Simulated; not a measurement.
# Ru4Ce, PBE: a self-consistent calculation at fixed positions

Program: an electronic-structure code (development build), plane waves with its own PAW datasets. The cell is a known structure type with other elements put in, then strained and with its atoms displaced. It was generated, and needn't be a real material.

## Input

Lengths are in Å, energies in eV and positions fractional. Keys for the starting density, mixing and convergence are left out.

```yaml
crystal:
  lattice:
    - [-0.042035, 4.053006, 0.007765]
    - [4.022622, -0.042035, 0.020289]
    - [1.963412, 1.995197, -5.375961]
  atoms:
    - { symbol: Ru, position: [0.346215, 0.338339, 0.226658] }
    - { symbol: Ru, position: [0.610295, 0.598892, 0.774473] }
    - { symbol: Ce, position: [0.980966, 0.022071, 0.980769] }
    - { symbol: Ru, position: [0.749653, 0.238783, 0.524268] }
    - { symbol: Ru, position: [0.251009, 0.77208, 0.496624] }
kpoints:
  mp_grid: { grid: [5, 5, 4], shift: [0.0, 0.0, 0.0] }
magnetization:
  spin_polarized: false
scf:
  occupations: { method: cold, width: 0.2349 }
  lower_state_search: "off"
hamiltonian:
  pseudopotentials: { kind: paw }
  xc: pbe
basis:
  ecutwfc: 420
```

## Result

- Free energy: -30089.3478 eV per cell, -6017.8696 eV per atom (its zero depends on the PAW datasets)
- Energy extrapolated to zero smearing: -30089.3366 eV per cell
- Valence electrons: 76
- k-points at the start of the run: 51
- Spin: not polarised

Electrons near each atom are the smooth valence density's integral over a sphere (radii in Å: Ru 1.40, Ce 1.40). The spheres may overlap, only waves up to 11 Å⁻¹ are summed, and the values aren't ionic charges.

| Atom | Electrons |
|---|---|
| Ru 1 | 15.52 |
| Ru 2 | 15.60 |
| Ce 3 | 9.41 |
| Ru 4 | 15.41 |
| Ru 5 | 15.41 |

Long-wave Fourier components of the smooth valence density, as its integral over the cell times exp(-iG·r), in electrons:

| h k l | d, Å | Re | Im |
|---|---|---|---|
| 0 0 1 | 5.390 | -14.2 | 2.82 |
| 1 0 0 | 3.798 | -9.17 | -1.35 |
| 1 0 1 | 3.788 | -14.7 | -0.89 |
| 0 1 0 | 3.781 | -6.70 | -4.07 |
| 0 1 1 | 3.756 | -12.6 | -3.73 |
| 1 -1 0 | 2.885 | 4.13 | -0.66 |
| 1 1 1 | 2.825 | 2.63 | 8.08 |
| 0 0 2 | 2.695 | 3.89 | -1.23 |
| 1 0 -1 | 2.694 | 16.1 | 1.59 |
| 0 1 -1 | 2.693 | 10.8 | 1.02 |
| 1 0 2 | 2.683 | 13.6 | 1.84 |
| 0 1 2 | 2.666 | 9.73 | 1.94 |
| 1 -1 1 | 2.548 | 21.6 | 0.49 |
| 1 -1 -1 | 2.539 | 21.5 | 1.90 |

This state isn't known to be the ground state.
